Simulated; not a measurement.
# O6W2, r2SCAN: a self-consistent calculation at fixed positions

Program: an electronic-structure code (development build), plane waves with its own PAW datasets. The cell is strained, with displaced atoms. It was generated, and needn't be a real material.

## Input

Lengths are in Å, energies in eV and positions fractional. Keys for the starting density, mixing and convergence are left out.

```yaml
crystal:
  lattice:
    - [5.62419296, -0.02073112, -0.01328485]
    - [-0.02073112, 5.57324044, -0.00719484]
    - [-0.00895138, -0.00484791, 3.7876008]
  atoms:
    - { symbol: O, position: [0.23730245, 0.2406032, 0.46879113] }
    - { symbol: O, position: [0.74891574, 0.75635583, 0.51637038] }
    - { symbol: W, position: [0.25500924, 0.24324616, 0.93499745] }
    - { symbol: W, position: [0.74545494, 0.74995569, 0.07200758] }
    - { symbol: O, position: [0.00587878, 0.99246139, 0.00503664] }
    - { symbol: O, position: [0.50365977, 0.00499989, 0.01457252] }
    - { symbol: O, position: [0.5024075, 0.50362043, 0.00700125] }
    - { symbol: O, position: [0.99913087, 0.49492702, 0.9870551] }
kpoints:
  mp_grid: { grid: [3, 3, 5], shift: [0.5, 0.5, 0.5] }
magnetization:
  spin_polarized: false
scf:
  occupations: { method: fermi_dirac, width: 0.0131 }
  lower_state_search: "off"
hamiltonian:
  pseudopotentials: { kind: paw }
  xc: r2scan
basis:
  ecutwfc: 500
```

## Result

- Free energy: -24207.4893 eV per cell, -3025.9362 eV per atom (its zero depends on the PAW datasets)
- Energy extrapolated to zero smearing: -24207.4893 eV per cell
- Valence electrons: 64
- k-points at the start of the run: 23
- Spin: not polarised

Electrons near each atom are the smooth valence density's integral over a sphere (radii in Å: O 0.95, W 1.40). The spheres may overlap, only waves up to 11 Å⁻¹ are summed, and the values aren't ionic charges.

| Atom | Electrons |
|---|---|
| O 1 | 5.86 |
| O 2 | 5.93 |
| W 3 | 13.04 |
| W 4 | 13.30 |
| O 5 | 5.71 |
| O 6 | 5.74 |
| O 7 | 5.73 |
| O 8 | 5.67 |

Long-wave Fourier components of the smooth valence density, as the integral over the cell of the density times exp(-iG·r), in electrons:

| h k l | d, Å | Re | Im |
|---|---|---|---|
| 1 0 0 | 5.624 | -0.20 | 0.04 |
| 0 1 0 | 5.573 | 0.99 | 0.04 |
| 1 -1 0 | 3.973 | 28.0 | -0.36 |
| 1 1 0 | 3.944 | -27.9 | -0.96 |
| 0 0 1 | 3.788 | 26.0 | -1.26 |
| 1 0 -1 | 3.148 | -5.62 | -0.95 |
| 0 1 -1 | 3.136 | -5.04 | 0.50 |
| 1 0 1 | 3.135 | 4.14 | 0.63 |
| 0 1 1 | 3.129 | 4.70 | -0.78 |
| 2 0 0 | 2.812 | -4.42 | -1.31 |
| 0 2 0 | 2.787 | -4.39 | -0.52 |
| 1 -1 -1 | 2.744 | 2.95 | 0.15 |
| 1 -1 1 | 2.740 | 3.42 | -1.74 |
| 1 1 -1 | 2.739 | -3.03 | -0.24 |

This state isn't known to be the ground state.
